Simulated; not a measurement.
# TmK3O8V2, a composed functional +U: a self-consistent calculation at fixed positions

Program: an electronic-structure code (development build), plane waves with its own PAW datasets. The cell is strained, with displaced atoms. It was generated, and needn't be a real material.

## Input

Lengths are in Å, energies in eV and positions fractional. Keys for the starting density, mixing and convergence are left out.

```yaml
crystal:
  lattice:
    - [5.7995643, 0.11141312, 0.01622012]
    - [-2.80329557, 5.02634611, -0.02973583]
    - [0.02097575, -0.03229269, 7.58921123]
  atoms:
    - { symbol: Tm, position: [0.02654533, 0.01678815, 0.503191] }
    - { symbol: K, position: [0.66443161, 0.32776001, 0.71207264] }
    - { symbol: K, position: [0.358323, 0.69504095, 0.29596787] }
    - { symbol: O, position: [0.6542009, 0.32598828, 0.04167167] }
    - { symbol: O, position: [0.33062336, 0.66747546, 0.96844677] }
    - { symbol: O, position: [0.15365431, 0.80989883, 0.66454702] }
    - { symbol: O, position: [0.1884288, 0.35034081, 0.66939217] }
    - { symbol: O, position: [0.6549281, 0.8157297, 0.6572154] }
    - { symbol: O, position: [0.80952174, 0.17228868, 0.33590618] }
    - { symbol: O, position: [0.35192562, 0.16686403, 0.34499137] }
    - { symbol: O, position: [0.82196009, 0.66821221, 0.32738175] }
    - { symbol: V, position: [0.67119224, 0.33104647, 0.2528718] }
    - { symbol: V, position: [0.34244625, 0.65790642, 0.7399485] }
    - { symbol: K, position: [0.0105705, 0.9863179, 0.99928361] }
kpoints:
  mp_grid: { grid: [4, 4, 3], shift: [0.0, 0.5, 0.5] }
magnetization:
  spin_polarized: false
scf:
  occupations: { method: cold, width: 0.2372 }
hamiltonian:
  pseudopotentials: { kind: paw }
  xc: { exchange: r2scan, correlation: pbe }
  hubbard:
    projectors: atomic
    sites:
      - { species: Tm, l: f, u_eff: 2.64 }
      - { species: V, l: d, u_eff: 4.55 }
basis:
  ecutwfc: 500
```

## Result

- Free energy: -27934.0105 eV per cell, -1995.2865 eV per atom (its zero depends on the PAW datasets)
- Energy extrapolated to zero smearing: -27934.0105 eV per cell
- Valence electrons: 124
- k-points at the start of the run: 24
- Spin: not polarised

Electrons near each atom are the smooth valence density's integral over a sphere (radii in Å: Tm 1.40, K 1.40, O 0.95, V 1.40). The spheres may overlap, only waves up to 11 Å⁻¹ are summed, and the values aren't ionic charges.

| Atom | Electrons |
|---|---|
| Tm 1 | 21.19 |
| K 2 | 7.87 |
| K 3 | 7.88 |
| O 4 | 5.81 |
| O 5 | 5.68 |
| O 6 | 5.79 |
| O 7 | 5.89 |
| O 8 | 5.78 |
| O 9 | 5.89 |
| O 10 | 5.81 |
| O 11 | 5.75 |
| V 12 | 15.19 |
| V 13 | 14.70 |
| K 14 | 7.80 |

Eigenvalues of the Hubbard occupation matrices (for one spin):

- Tm 1 4f: 0.07 1.00 1.00 1.00 1.00 1.00 1.00
- V 12 3d: 0.39 0.42 0.48 0.54 0.54
- V 13 3d: 0.40 0.41 0.49 0.51 0.52

Long-wave Fourier components of the smooth valence density, as its integral over the cell times exp(-iG·r), in electrons:

| h k l | d, Å | Re | Im |
|---|---|---|---|
| 0 0 1 | 7.589 | -25.0 | 0.11 |
| 1 0 0 | 5.119 | 4.66 | -2.35 |
| 0 1 0 | 5.079 | 7.98 | -0.50 |
| 1 -1 0 | 4.954 | 8.11 | -2.36 |
| 1 0 1 | 4.245 | 2.28 | 4.00 |
| 1 0 -1 | 4.242 | -34.1 | 1.15 |
| 0 1 -1 | 4.238 | -1.32 | 3.60 |
| 0 1 1 | 4.204 | -33.1 | -0.80 |
| 1 -1 1 | 4.166 | -34.3 | 2.33 |
| 1 -1 -1 | 4.131 | -0.09 | -2.76 |
| 0 0 2 | 3.795 | -10.6 | -1.54 |
| 0 1 -2 | 3.053 | 27.0 | -2.84 |
| 1 0 2 | 3.050 | 26.9 | -5.90 |
| 1 0 -2 | 3.047 | 28.4 | -3.73 |

This state isn't known to be the ground state.
